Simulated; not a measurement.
# PaO2, Hartree-Fock: a self-consistent calculation at fixed positions

Program: an electronic-structure code (development build), plane waves with its own PAW datasets. The cell is strained, with displaced atoms. It was generated, and needn't be a real material.

## Input

Lengths are in Å, energies in eV and positions fractional. Keys for the starting density, mixing and convergence are left out.

```yaml
crystal:
  lattice:
    - [0.020817, 2.808674, 2.766118]
    - [2.85666, 0.039312, 2.747623]
    - [2.883264, 2.816783, 0.012708]
  atoms:
    - { symbol: Pa, position: [0.996125, 0.008359, 0.988866] }
    - { symbol: O, position: [0.313026, 0.229114, 0.252561] }
    - { symbol: O, position: [0.782912, 0.741636, 0.753758] }
kpoints:
  mp_grid: { grid: [3, 3, 3], shift: [0, 0, 0] }
magnetization:
  spin_polarized: false
scf:
  occupations: { method: fermi_dirac }
hamiltonian:
  pseudopotentials: { kind: paw }
  xc: hf
basis:
  ecutwfc: 420
```

## Result

The hybrid ran on the mesh above. Its free energy and density were then corrected to a 6×6×6 mesh, by adding the change that a PBE run showed between the two meshes.

- Free energy: -14607.5901 eV per cell, -4869.1967 eV per atom (its zero depends on the PAW datasets)
- Valence electrons: 25
- k-points at the start of the run: 14
- Spin: not polarised

Electrons near each atom are the smooth valence density's integral over a sphere (radii in Å: Pa 1.40, O 0.95). The spheres may overlap, only waves up to 11 Å⁻¹ are summed, and the values aren't ionic charges.

| Atom | Electrons |
|---|---|
| Pa 1 | 9.21 |
| O 2 | 5.89 |
| O 3 | 5.88 |

Long-wave Fourier components of the smooth valence density, as the integral over the cell of the density times exp(-iG·r), in electrons:

| h k l | d, Å | Re | Im |
|---|---|---|---|
| 1 1 1 | 3.261 | 5.52 | 0.17 |
| 0 0 1 | 3.241 | 4.99 | 0.37 |
| 1 0 0 | 3.230 | 4.08 | 0.48 |
| 0 1 0 | 3.201 | 5.24 | -0.24 |
| 0 1 1 | 2.859 | -4.86 | -0.57 |
| 1 0 1 | 2.793 | -4.46 | 3.13 |
| 1 1 0 | 2.750 | -4.73 | 1.69 |
| 1 1 2 | 2.015 | 7.65 | -1.40 |
| 1 0 -1 | 1.984 | 7.32 | -1.79 |
| 1 -1 0 | 1.981 | 7.04 | -2.24 |
| 1 2 1 | 1.980 | 7.53 | -0.87 |
| 2 1 1 | 1.971 | 6.56 | -2.95 |
| 0 1 -1 | 1.949 | 7.27 | 0.51 |
| 1 2 2 | 1.723 | 0.68 | 0.08 |

A later search on this cell and these settings reached a lower state, so the state above isn't the ground state.
